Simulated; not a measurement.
# I2Ag2Se4Dy2, r2SCAN: a self-consistent calculation at fixed positions

Program: an electronic-structure code (development build), plane waves with its own PAW datasets. The cell is a known structure type with other elements put in, at an estimated volume. It was generated, and needn't be a real material.

## Input

Lengths are in Å, energies in eV and positions fractional. Keys for the starting density, mixing and convergence are left out.

```yaml
crystal:
  lattice:
    - [0.0, 4.08912, 0.0]
    - [6.747317, -2.04456, 0.0]
    - [0.226923, 0.0, -10.235739]
  atoms:
    - { symbol: I, position: [0.36336, 0.72672, 0.9229] }
    - { symbol: I, position: [0.63664, 0.27328, 0.0771] }
    - { symbol: Ag, position: [0.29385, 0.5877, 0.31524] }
    - { symbol: Ag, position: [0.70615, 0.4123, 0.68476] }
    - { symbol: Se, position: [0.07442, 0.14884, 0.74199] }
    - { symbol: Se, position: [0.92558, 0.85116, 0.25801] }
    - { symbol: Se, position: [0.3611, 0.7222, 0.55477] }
    - { symbol: Se, position: [0.6389, 0.2778, 0.44523] }
    - { symbol: Dy, position: [0.0, 0.0, 0.5] }
    - { symbol: Dy, position: [0.0, 0.0, 0.0] }
kpoints:
  mp_grid: { grid: [5, 3, 2], shift: [0.0, 0.5, 0.5] }
magnetization:
  spin_polarized: false
scf:
  occupations: { method: gaussian, width: 0.1543 }
  lower_state_search: standard
hamiltonian:
  pseudopotentials: { kind: paw }
  xc: r2scan
basis:
  ecutwfc: 500
```

## Result

- Free energy: -73411.9547 eV per cell, -7341.1955 eV per atom (its zero depends on the PAW datasets)
- Energy extrapolated to zero smearing: -73411.8422 eV per cell
- Valence electrons: 176
- k-points at the start of the run: 15
- Spin: not polarised

Electrons near each atom are the smooth valence density's integral over a sphere (radii in Å: I 1.40, Ag 1.40, Se 1.40, Dy 1.40). The spheres may overlap, only waves up to 11 Å⁻¹ are summed, and the values aren't ionic charges.

| Atom | Electrons |
|---|---|
| I 1 | 15.20 |
| I 2 | 15.20 |
| Ag 3 | 17.87 |
| Ag 4 | 17.87 |
| Se 5 | 15.07 |
| Se 6 | 15.07 |
| Se 7 | 15.00 |
| Se 8 | 15.00 |
| Dy 9 | 17.86 |
| Dy 10 | 17.90 |

Long-wave Fourier components of the smooth valence density, as its integral over the cell times exp(-iG·r), in electrons:

| h k l | d, Å | Re | Im |
|---|---|---|---|
| 0 0 1 | 10.236 | -16.6 | 0.00 |
| 0 1 0 | 6.746 | 14.0 | 0.00 |
| 0 1 1 | 5.691 | 27.6 | 0.00 |
| 0 1 -1 | 5.576 | -4.78 | 0.00 |
| 0 0 2 | 5.118 | 20.3 | 0.00 |
| 0 1 2 | 4.121 | 8.73 | 0.00 |
| 0 1 -2 | 4.034 | 44.4 | 0.00 |
| 1 0 0 | 3.913 | 11.6 | 0.00 |
| 1 -1 0 | 3.913 | 11.6 | 0.00 |
| 1 0 1 | 3.663 | 3.65 | 0.00 |
| 1 -1 -1 | 3.663 | 3.67 | 0.00 |
| 1 0 -1 | 3.647 | 2.64 | 0.00 |
| 1 -1 1 | 3.647 | 2.63 | 0.00 |
| 0 0 3 | 3.412 | 20.0 | 0.00 |

This state isn't known to be the ground state.
